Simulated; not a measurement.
# SiIr2, r2SCAN: a self-consistent calculation at fixed positions

Program: an electronic-structure code (development build), plane waves with its own PAW datasets. The system is an isolated atom, molecule or cluster in a periodic box.

## Input

Lengths are in Å, energies in eV and positions fractional. Keys for the starting density, mixing and convergence are left out.

```yaml
crystal:
  lattice:
    - [13.013352, 0.0, 0.0]
    - [0.0, 13.013352, 0.0]
    - [0.0, 0.0, 13.013352]
  atoms:
    - { symbol: Si, position: [0.5, 0.5, 0.5] }
    - { symbol: Ir, position: [0.458526328, 0.353773869, 0.60576382], spin: 1 }
    - { symbol: Ir, position: [0.314534798, 0.5, 0.535000371], spin: 1 }
kpoints:
  mp_grid: { grid: [1, 1, 1], shift: [0.0, 0.0, 0.0] }
magnetization:
  spin_polarized: true
scf:
  occupations: { method: fermi_dirac, width: 0.0262 }
hamiltonian:
  pseudopotentials: { kind: paw }
  xc: r2scan
basis:
  ecutwfc: 500
```

## Result

- Free energy: -24525.7844 eV per cell, -8175.2615 eV per atom (its zero depends on the PAW datasets)
- Energy extrapolated to zero smearing: -24525.7844 eV per cell
- Valence electrons: 38
- k-points at the start of the run: 1
- Spin: collinear
- Total spin moment of the cell: about 4.0 μB

Electrons near each atom are the smooth valence density's integral over a sphere (radii in Å: Si 1.40, Ir 1.40). The spheres may overlap, only waves up to 11 Å⁻¹ are summed, and the values aren't ionic charges. The spin moments are the program's own, from other spheres that don't overlap.

| Atom | Electrons | Spin moment, μB |
|---|---|---|
| Si 1 | 3.01 | -0.09 |
| Ir 2 | 15.53 | 1.42 |
| Ir 3 | 15.50 | 1.55 |

Long-wave Fourier components of the smooth valence density, as its integral over the cell times exp(-iG·r), in electrons:

| h k l | d, Å | Re | Im |
|---|---|---|---|
| 0 0 1 | 13.013 | -32.7 | 13.7 |
| 0 1 0 | 13.013 | -30.2 | -13.1 |
| 1 0 0 | 13.013 | -26.1 | -19.4 |
| 0 1 1 | 9.202 | 34.4 | 0.53 |
| 0 1 -1 | 9.202 | 18.8 | 19.5 |
| 1 0 1 | 9.202 | 27.5 | 6.67 |
| 1 0 -1 | 9.202 | 16.0 | 28.4 |
| 1 1 0 | 9.202 | 15.9 | 29.4 |
| 1 -1 0 | 9.202 | 22.5 | 4.90 |
| 1 1 1 | 7.513 | -25.7 | -20.1 |
| 1 1 -1 | 7.513 | -1.92 | -30.1 |
| 1 -1 1 | 7.513 | -16.2 | 2.56 |
| 1 -1 -1 | 7.513 | -21.6 | -15.3 |
| 0 0 2 | 6.507 | 20.2 | -20.9 |

This state isn't known to be the ground state.
